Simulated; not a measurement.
# Eu4TaH6SnTi, RPBE: a self-consistent calculation at fixed positions

Program: an electronic-structure code (development build), plane waves with its own PAW datasets. The cell is a stack of two films. It was generated, and needn't be a real material.

## Input

Lengths are in Å, energies in eV and positions fractional. Keys for the starting density, mixing and convergence are left out.

```yaml
crystal:
  lattice:
    - [5.353775, 0.055536, 0.021742]
    - [2.724983, 4.996718, 0.120736]
    - [0.036244, 0.211475, 9.412786]
  atoms:
    - { symbol: Eu, position: [0.858277, 0.705091, 0.177] }
    - { symbol: Eu, position: [0.509521, 0.411343, 0.360082] }
    - { symbol: Ta, position: [0.146981, 0.096834, 0.066273] }
    - { symbol: H, position: [0.845403, 0.187572, 0.190798] }
    - { symbol: H, position: [0.294542, 0.713286, 0.158779] }
    - { symbol: H, position: [0.359873, 0.216152, 0.154163] }
    - { symbol: H, position: [0.501807, 0.891537, 0.396808] }
    - { symbol: H, position: [0.994784, 0.874943, 0.370663] }
    - { symbol: H, position: [0.986158, 0.413417, 0.387027] }
    - { symbol: Eu, position: [0.371377, 0.146955, 0.536872] }
    - { symbol: Eu, position: [0.033259, 0.781328, 0.786232] }
    - { symbol: Sn, position: [0.425644, 0.106186, 0.910726] }
    - { symbol: Ti, position: [0.77804, 0.430392, 0.686684] }
kpoints:
  mp_grid: { grid: [4, 4, 2], shift: [0.5, 0.5, 0.5] }
magnetization:
  spin_polarized: false
scf:
  occupations: { method: fermi_dirac }
  lower_state_search: "off"
hamiltonian:
  pseudopotentials: { kind: paw }
  xc: rpbe
basis:
  ecutwfc: 420
```

## Result

- Free energy: -53652.4802 eV per cell, -4127.1139 eV per atom (its zero depends on the PAW datasets)
- Energy extrapolated to zero smearing: -53651.0154 eV per cell
- Valence electrons: 113
- k-points at the start of the run: 16
- Spin: not polarised

Electrons near each atom are the smooth valence density's integral over a sphere (radii in Å: Eu 1.40, Ta 1.40, H 0.66, Sn 1.40, Ti 1.40). The spheres may overlap, only waves up to 11 Å⁻¹ are summed, and the values aren't ionic charges.

| Atom | Electrons |
|---|---|
| Eu 1 | 14.72 |
| Eu 2 | 14.90 |
| Ta 3 | 11.65 |
| H 4 | 0.68 |
| H 5 | 0.65 |
| H 6 | 0.68 |
| H 7 | 0.68 |
| H 8 | 0.58 |
| H 9 | 0.62 |
| Eu 10 | 15.01 |
| Eu 11 | 14.74 |
| Sn 12 | 12.89 |
| Ti 13 | 10.51 |

Long-wave Fourier components of the smooth valence density, as its integral over the cell times exp(-iG·r), in electrons:

| h k l | d, Å | Re | Im |
|---|---|---|---|
| 0 0 1 | 9.406 | 2.04 | 0.72 |
| 0 1 0 | 4.965 | 4.76 | -8.77 |
| 1 1 0 | 4.751 | -16.2 | 7.90 |
| 0 0 2 | 4.703 | -6.53 | -1.11 |
| 1 0 0 | 4.673 | -2.87 | -5.19 |
| 0 1 1 | 4.473 | 16.3 | 21.1 |
| 0 1 -1 | 4.312 | 14.4 | 3.94 |
| 1 1 1 | 4.289 | -6.50 | -3.34 |
| 1 0 -1 | 4.210 | 13.4 | -8.85 |
| 1 1 -1 | 4.194 | -7.82 | -3.15 |
| 1 0 1 | 4.161 | 22.2 | 3.30 |
| 0 1 2 | 3.493 | 23.4 | -26.3 |
| 1 1 2 | 3.390 | -32.5 | 2.28 |
| 0 1 -2 | 3.341 | 15.5 | -23.3 |

This state isn't known to be the ground state.
